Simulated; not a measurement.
# BiHo, r2SCAN +U with spin-orbit coupling: a self-consistent calculation at fixed positions

Program: an electronic-structure code (development build), plane waves with its own PAW datasets. The cell is a known structure type with other elements put in, then strained and with its atoms displaced. It was generated, and needn't be a real material.

## Input

Lengths are in Å, energies in eV and positions fractional. Keys for the starting density, mixing and convergence are left out.

```yaml
crystal:
  lattice:
    - [3.943241, 0.040216, -0.045539]
    - [0.040216, 3.792726, 0.067988]
    - [-0.045539, 0.067988, 3.809262]
  atoms:
    - { symbol: Bi, position: [0.937871, 0.047324, 0.043759] }
    - { symbol: Ho, position: [0.542676, 0.49018, 0.54563], spin: 4, spin_axis: [-0.01195, 0.01784, 0.99977] }
kpoints:
  mp_grid: { grid: [5, 5, 5], shift: [0.0, 0.0, 0.0] }
magnetization:
  noncollinear: true
  spin_orbit: true
scf:
  occupations: { method: fermi_dirac }
hamiltonian:
  pseudopotentials: { kind: paw_fr }
  xc: r2scan
  hubbard:
    projectors: all-electron-ortho-atomic
    sites: [{ species: Ho, l: f, u_eff: 7.09 }]
basis:
  ecutwfc: 500
```

## Result

- Free energy: -23689.0189 eV per cell, -11844.5095 eV per atom (its zero depends on the PAW datasets)
- Energy extrapolated to zero smearing: -23688.9921 eV per cell
- Valence electrons: 36
- k-points at the start of the run: 125
- Spin: spinor wavefunctions
- Total spin moment of the cell: about (-0.1, 0.1, 4.3) μB

Electrons near each atom are the smooth valence density's integral over a sphere (radii in Å: Bi 1.40, Ho 1.40). The spheres may overlap, only waves up to 11 Å⁻¹ are summed, and the values aren't ionic charges. The spin moments are the program's own, under a smooth weight round each atom that overlaps its neighbours', so an atom can show some of a neighbour's spin and they needn't add up to the total.

| Atom | Electrons | Spin moment (x, y, z), μB |
|---|---|---|
| Bi 1 | 13.12 | 0.00, 0.00, -0.04 |
| Ho 2 | 18.76 | -0.05, 0.07, 3.97 |

Eigenvalues of the Hubbard occupation matrices (spin and orbital together):

- Ho 2 4f: 0.00 0.00 0.00 0.01 1.00 1.00 1.00 1.00 1.00 1.00 1.00 1.00 1.00 1.00

Long-wave Fourier components of the smooth valence density, as its integral over the cell times exp(-iG·r), in electrons:

| h k l | d, Å | Re | Im |
|---|---|---|---|
| 1 0 0 | 3.942 | -5.66 | 8.10 |
| 0 0 1 | 3.807 | -5.17 | 1.65 |
| 0 1 0 | 3.790 | -5.82 | -3.89 |
| 1 0 -1 | 2.772 | 18.3 | 4.68 |
| 1 1 0 | 2.762 | 19.5 | -1.92 |
| 0 1 1 | 2.736 | 18.1 | -6.63 |
| 1 0 1 | 2.706 | 17.5 | -5.72 |
| 1 -1 0 | 2.703 | 17.1 | 0.41 |
| 0 1 -1 | 2.639 | 18.1 | 3.98 |
| 1 -1 -1 | 2.249 | -7.50 | 4.75 |
| 1 1 1 | 2.246 | -4.06 | 4.00 |
| 1 1 -1 | 2.225 | -5.53 | 1.03 |
| 1 -1 1 | 2.161 | -3.83 | 7.80 |
| 2 0 0 | 1.971 | 10.8 | -1.75 |

This state isn't known to be the ground state. An open f shell has many self-consistent states, and a run often ends in a higher one.
